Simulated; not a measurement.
# BrAg, a composed functional: a self-consistent calculation at fixed positions

Program: an electronic-structure code (development build), plane waves with its own PAW datasets. The cell matches entry 1509151 of the Crystallography Open Database, at 1.009 times its volume per atom.

## Input

Lengths are in Å, energies in eV and positions fractional. Keys for the starting density, mixing and convergence are left out.

```yaml
crystal:
  lattice:
    - [0.0, 2.878639, 2.878639]
    - [2.878639, 0.0, 2.878639]
    - [2.878639, 2.878639, 0.0]
  atoms:
    - { symbol: Br, position: [0.5, 0.5, 0.5] }
    - { symbol: Ag, position: [0.0, 0.0, 0.0] }
kpoints:
  mp_grid: { grid: [5, 5, 5], shift: [0.0, 0.0, 0.0] }
magnetization:
  spin_polarized: false
scf:
  occupations: { method: cold, width: 0.0369 }
  lower_state_search: "off"
hamiltonian:
  pseudopotentials: { kind: paw }
  xc: { exchange: r2scan, correlation: pbe }
basis:
  ecutwfc: 500
```

## Result

- Free energy: -10396.9729 eV per cell, -5198.4864 eV per atom (its zero depends on the PAW datasets)
- Energy extrapolated to zero smearing: -10396.9729 eV per cell
- Valence electrons: 26
- k-points at the start of the run: 10
- Spin: not polarised

Electrons near each atom are the smooth valence density's integral over a sphere (radii in Å: Br 1.40, Ag 1.40). The spheres may overlap, only waves up to 11 Å⁻¹ are summed, and the values aren't ionic charges.

| Atom | Electrons |
|---|---|
| Br 1 | 6.14 |
| Ag 2 | 17.87 |

Long-wave Fourier components of the smooth valence density, as its integral over the cell times exp(-iG·r), in electrons:

| h k l | d, Å | Re | Im |
|---|---|---|---|
| 0 1 0 | 3.324 | 10.2 | 0.00 |
| 1 0 0 | 3.324 | 10.2 | 0.00 |
| 1 1 1 | 3.324 | 10.2 | 0.00 |
| 0 0 1 | 3.324 | 10.2 | 0.00 |
| 0 1 1 | 2.879 | 15.0 | 0.00 |
| 1 0 1 | 2.879 | 15.0 | 0.00 |
| 1 1 0 | 2.879 | 15.0 | 0.00 |
| 1 1 2 | 2.035 | 9.53 | 0.00 |
| 1 2 1 | 2.035 | 9.53 | 0.00 |
| 1 -1 0 | 2.035 | 9.53 | 0.00 |
| 2 1 1 | 2.035 | 9.53 | 0.00 |
| 0 1 -1 | 2.035 | 9.53 | 0.00 |
| 1 0 -1 | 2.035 | 9.53 | 0.00 |
| 1 2 2 | 1.736 | 6.64 | 0.00 |

This state isn't known to be the ground state.
